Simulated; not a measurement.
# I2CH2, r2SCAN: a self-consistent calculation at fixed positions

Program: an electronic-structure code (development build), plane waves with its own PAW datasets. The cell is strained, with displaced atoms. It was generated, and needn't be a real material.

## Input

Lengths are in Å, energies in eV and positions fractional. Keys for the starting density, mixing and convergence are left out.

```yaml
crystal:
  lattice:
    - [-3.670646, -0.053021, 2.411836]
    - [3.766665, 0.071095, 2.560264]
    - [0.158016, 6.625873, 2.510814]
  atoms:
    - { symbol: I, position: [0.129529, 0.131796, 0.240268] }
    - { symbol: I, position: [0.381118, 0.378637, 0.726805] }
    - { symbol: C, position: [0.974457, 0.993064, 0.986063] }
    - { symbol: H, position: [0.768985, 0.972459, 0.999841] }
    - { symbol: H, position: [0.963191, 0.76089, 0.011344] }
kpoints:
  mp_grid: { grid: [5, 5, 3], shift: [0.5, 0.5, 0.0] }
magnetization:
  spin_polarized: false
scf:
  occupations: { method: fermi_dirac, width: 0.0304 }
  lower_state_search: "off"
hamiltonian:
  pseudopotentials: { kind: paw }
  xc: r2scan
basis:
  ecutwfc: 500
```

## Result

- Free energy: -15337.4983 eV per cell, -3067.4997 eV per atom (its zero depends on the PAW datasets)
- Energy extrapolated to zero smearing: -15337.4983 eV per cell
- Valence electrons: 40
- k-points at the start of the run: 38
- Spin: not polarised

Electrons near each atom are the smooth valence density's integral over a sphere (radii in Å: I 1.40, C 1.06, H 0.66). The spheres may overlap, only waves up to 11 Å⁻¹ are summed, and the values aren't ionic charges.

| Atom | Electrons |
|---|---|
| I 1 | 15.11 |
| I 2 | 15.09 |
| C 3 | 4.47 |
| H 4 | 1.24 |
| H 5 | 0.98 |

Long-wave Fourier components of the smooth valence density, as its integral over the cell times exp(-iG·r), in electrons:

| h k l | d, Å | Re | Im |
|---|---|---|---|
| 0 0 1 | 6.614 | 4.01 | 0.11 |
| 0 1 1 | 4.037 | 4.90 | -15.3 |
| 0 1 0 | 3.982 | 3.13 | -16.6 |
| 1 0 0 | 3.893 | 3.05 | -15.7 |
| 1 0 1 | 3.865 | 4.69 | -14.9 |
| 1 -1 0 | 3.715 | 26.7 | 0.33 |
| 0 0 2 | 3.307 | -17.5 | -4.14 |
| 1 -1 -1 | 3.286 | 1.87 | 0.23 |
| 1 -1 1 | 3.194 | 2.32 | 0.42 |
| 0 1 2 | 3.081 | 0.26 | 17.0 |
| 0 1 -1 | 3.008 | 4.90 | 15.3 |
| 1 0 -1 | 3.005 | 4.96 | 15.9 |
| 1 0 2 | 2.967 | 0.13 | 16.5 |
| 1 -1 -2 | 2.512 | -14.2 | 3.46 |

This state isn't known to be the ground state.
